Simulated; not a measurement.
# S4SnHgMn2, PBE +U: a self-consistent calculation at fixed positions

Program: an electronic-structure code (development build), plane waves with its own PAW datasets. The cell is a known structure type with other elements put in, then strained and with its atoms displaced. It was generated, and needn't be a real material.

## Input

Lengths are in Å, energies in eV and positions fractional. Keys for the starting density, mixing and convergence are left out.

```yaml
crystal:
  lattice:
    - [0.013746, 5.651555, -0.040868]
    - [5.693994, 0.013746, -0.001978]
    - [2.85577, 2.871909, -5.453337]
  atoms:
    - { symbol: S, position: [0.403522, 0.406516, 0.712855], spin: 0.0 }
    - { symbol: S, position: [0.555573, 0.145715, 0.271709], spin: 0.0 }
    - { symbol: S, position: [0.865853, 0.829105, 0.741869], spin: 0.0 }
    - { symbol: S, position: [0.15841, 0.611749, 0.233888], spin: 0.0 }
    - { symbol: Sn, position: [0.513047, 0.514259, 0.977928], spin: 0.0 }
    - { symbol: Hg, position: [0.974727, 0.025905, 0.995651], spin: 0.0 }
    - { symbol: Mn, position: [0.774567, 0.237829, 0.490233], spin: 4.5 }
    - { symbol: Mn, position: [0.25337, 0.745917, 0.508761], spin: 4.5 }
kpoints:
  mp_grid: { grid: [4, 4, 4], shift: [0.5, 0.0, 0.5] }
magnetization:
  spin_polarized: true
  magnetic_field: 35.01
scf:
  occupations: { method: fermi_dirac, width: 0.0701 }
hamiltonian:
  pseudopotentials: { kind: paw }
  xc: pbe
  hubbard:
    projectors: all-electron-ortho-atomic
    sites: [{ species: Mn, l: d, u_eff: 4.42 }]
basis:
  ecutwfc: 420
```

## Result

- Free energy: -31241.1931 eV per cell, -3905.1491 eV per atom (its zero depends on the PAW datasets)
- Energy extrapolated to zero smearing: -31241.1671 eV per cell
- Valence electrons: 88
- k-points at the start of the run: 32
- Spin: collinear
- Total spin moment of the cell: about 9.2 μB

Electrons near each atom are the smooth valence density's integral over a sphere (radii in Å: S 1.32, Sn 1.40, Hg 1.40, Mn 1.40). The spheres may overlap, only waves up to 11 Å⁻¹ are summed, and the values aren't ionic charges. The spin moments are the program's own, from other spheres that don't overlap.

| Atom | Electrons | Spin moment, μB |
|---|---|---|
| S 1 | 5.53 | -0.01 |
| S 2 | 5.57 | -0.01 |
| S 3 | 5.71 | -0.01 |
| S 4 | 5.52 | 0.01 |
| Sn 5 | 12.80 | -0.02 |
| Hg 6 | 18.65 | -0.02 |
| Mn 7 | 13.97 | 4.29 |
| Mn 8 | 14.35 | 3.98 |

Long-wave Fourier components of the smooth valence density, as its integral over the cell times exp(-iG·r), in electrons:

| h k l | d, Å | Re | Im |
|---|---|---|---|
| 0 0 1 | 5.431 | 0.82 | 1.88 |
| 0 1 1 | 5.045 | 1.25 | -2.62 |
| 1 0 1 | 5.043 | 3.61 | 3.51 |
| 0 1 0 | 5.042 | 3.77 | -0.84 |
| 1 0 0 | 4.984 | 4.63 | 1.89 |
| 1 1 1 | 4.021 | 1.80 | 0.48 |
| 1 -1 0 | 4.001 | 1.67 | 6.37 |
| 1 1 2 | 3.248 | 45.3 | -10.8 |
| 1 -1 1 | 3.237 | 41.4 | 14.5 |
| 1 1 0 | 3.215 | 42.5 | 9.07 |
| 1 -1 -1 | 3.207 | 41.3 | -11.0 |
| 1 0 2 | 3.069 | 3.38 | 1.68 |
| 0 1 2 | 3.056 | 9.29 | -1.63 |
| 0 1 -1 | 3.055 | 6.61 | 0.63 |

This state isn't known to be the ground state.
